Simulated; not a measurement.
# GdSbRh2, a composed functional: a self-consistent calculation at fixed positions

Program: an electronic-structure code (development build), plane waves with its own PAW datasets. The cell is disordered. It was generated, and needn't be a real material.

## Input

Lengths are in Å, energies in eV and positions fractional. Keys for the starting density, mixing and convergence are left out.

```yaml
crystal:
  lattice:
    - [4.243571, 0.005319, 0.260788]
    - [0.868097, 4.581033, 0.464043]
    - [-0.569552, 0.028936, 4.299349]
  atoms:
    - { symbol: Gd, position: [0.184692, 0.905968, 0.535072] }
    - { symbol: Sb, position: [0.679896, 0.781772, 0.102706] }
    - { symbol: Rh, position: [0.346668, 0.312598, 0.980006] }
    - { symbol: Rh, position: [0.783848, 0.466651, 0.638622] }
kpoints:
  mp_grid: { grid: [4, 4, 4], shift: [0.5, 0.5, 0.5] }
magnetization:
  spin_polarized: false
scf:
  occupations: { method: gaussian, width: 0.0172 }
  lower_state_search: "off"
hamiltonian:
  pseudopotentials: { kind: paw }
  xc: { exchange: { rpw86: 0.5, pbe: 0.5 }, correlation: pbe }
basis:
  ecutwfc: 420
```

## Result

- Free energy: -28717.0753 eV per cell, -7179.2688 eV per atom (its zero depends on the PAW datasets)
- Energy extrapolated to zero smearing: -28717.0750 eV per cell
- Valence electrons: 67
- k-points at the start of the run: 32
- Spin: not polarised

Electrons near each atom are the smooth valence density's integral over a sphere (radii in Å: Gd 1.40, Sb 1.40, Rh 1.40). The spheres may overlap, only waves up to 11 Å⁻¹ are summed, and the values aren't ionic charges.

| Atom | Electrons |
|---|---|
| Gd 1 | 15.98 |
| Sb 2 | 13.37 |
| Rh 3 | 16.20 |
| Rh 4 | 16.35 |

Long-wave Fourier components of the smooth valence density, as its integral over the cell times exp(-iG·r), in electrons:

| h k l | d, Å | Re | Im |
|---|---|---|---|
| 0 1 0 | 4.577 | -5.03 | 3.46 |
| 0 0 1 | 4.306 | 0.57 | 8.14 |
| 1 0 0 | 4.156 | -4.26 | -0.03 |
| 1 1 0 | 3.436 | -6.25 | -10.5 |
| 0 1 1 | 3.298 | 2.70 | -16.1 |
| 1 0 -1 | 3.131 | -15.2 | -3.93 |
| 0 1 -1 | 2.996 | -11.2 | 0.47 |
| 1 0 1 | 2.868 | -14.0 | 4.31 |
| 1 -1 0 | 2.811 | 10.7 | -16.2 |
| 1 1 -1 | 2.686 | -25.6 | 12.0 |
| 1 1 1 | 2.685 | -12.8 | 23.5 |
| 1 -1 -1 | 2.493 | 6.21 | 21.0 |
| 0 2 0 | 2.288 | -1.67 | 18.9 |
| 1 -1 1 | 2.236 | 24.9 | 8.58 |

This state isn't known to be the ground state.
